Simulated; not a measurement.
# NiSnBr6, r2SCAN with spin-orbit coupling: a self-consistent calculation at fixed positions

Program: an electronic-structure code (development build), plane waves with its own PAW datasets. The cell is a known structure type with other elements put in, at an estimated volume. It was generated, and needn't be a real material.

## Input

Lengths are in Å, energies in eV and positions fractional. Keys for the starting density, mixing and convergence are left out.

```yaml
crystal:
  lattice:
    - [3.324424, 5.758068, 0.0]
    - [-3.324424, 5.758068, 0.0]
    - [-3.324424, 1.919352, 5.920559]
  atoms:
    - { symbol: Ni, position: [0.5, 0.0, 0.5] }
    - { symbol: Sn, position: [0.0, 0.0, 0.0] }
    - { symbol: Br, position: [0.421, 0.56, 0.249] }
    - { symbol: Br, position: [0.019, 0.172, 0.249] }
    - { symbol: Br, position: [0.809, 0.77, 0.249] }
    - { symbol: Br, position: [0.579, 0.44, 0.751] }
    - { symbol: Br, position: [0.981, 0.828, 0.751] }
    - { symbol: Br, position: [0.191, 0.23, 0.751] }
kpoints:
  mp_grid: { grid: [4, 4, 3], shift: [0.0, 0.5, 0.0] }
magnetization:
  noncollinear: true
  spin_orbit: true
scf:
  occupations: { method: cold, width: 0.2559 }
hamiltonian:
  pseudopotentials: { kind: paw_fr }
  xc: r2scan
basis:
  ecutwfc: 500
```

## Result

- Free energy: -28610.0951 eV per cell, -3576.2619 eV per atom (its zero depends on the PAW datasets)
- Energy extrapolated to zero smearing: -28610.0896 eV per cell
- Valence electrons: 74
- k-points at the start of the run: 24
- Spin: spinor wavefunctions, with every site's spin moment under 0.01 μB

Electrons near each atom are the smooth valence density's integral over a sphere (radii in Å: Ni 1.38, Sn 1.40, Br 1.40). The spheres may overlap, only waves up to 11 Å⁻¹ are summed, and the values aren't ionic charges.

| Atom | Electrons |
|---|---|
| Ni 1 | 16.65 |
| Sn 2 | 12.34 |
| Br 3 | 6.09 |
| Br 4 | 6.09 |
| Br 5 | 6.09 |
| Br 6 | 6.09 |
| Br 7 | 6.09 |
| Br 8 | 6.09 |

Long-wave Fourier components of the smooth valence density, as its integral over the cell times exp(-iG·r), in electrons:

| h k l | d, Å | Re | Im |
|---|---|---|---|
| 0 0 1 | 5.921 | -4.44 | 0.00 |
| 0 1 1 | 5.477 | 0.27 | 0.00 |
| 1 0 0 | 5.477 | 0.28 | 0.00 |
| 1 1 0 | 5.477 | 0.27 | 0.00 |
| 0 1 0 | 4.831 | 23.2 | 0.00 |
| 1 0 -1 | 4.831 | 23.2 | 0.00 |
| 1 1 1 | 4.831 | 23.2 | 0.00 |
| 1 0 1 | 3.516 | 25.7 | 0.00 |
| 1 1 -1 | 3.516 | 25.7 | 0.00 |
| 0 1 2 | 3.516 | 25.7 | 0.00 |
| 2 1 0 | 3.324 | 13.8 | 0.00 |
| 1 2 1 | 3.324 | 13.8 | 0.00 |
| 1 -1 -1 | 3.324 | 13.8 | 0.00 |
| 0 1 -1 | 3.023 | -8.38 | 0.00 |

A later search on this cell and these settings reached a state 159 meV per atom lower, so the state above isn't the ground state.
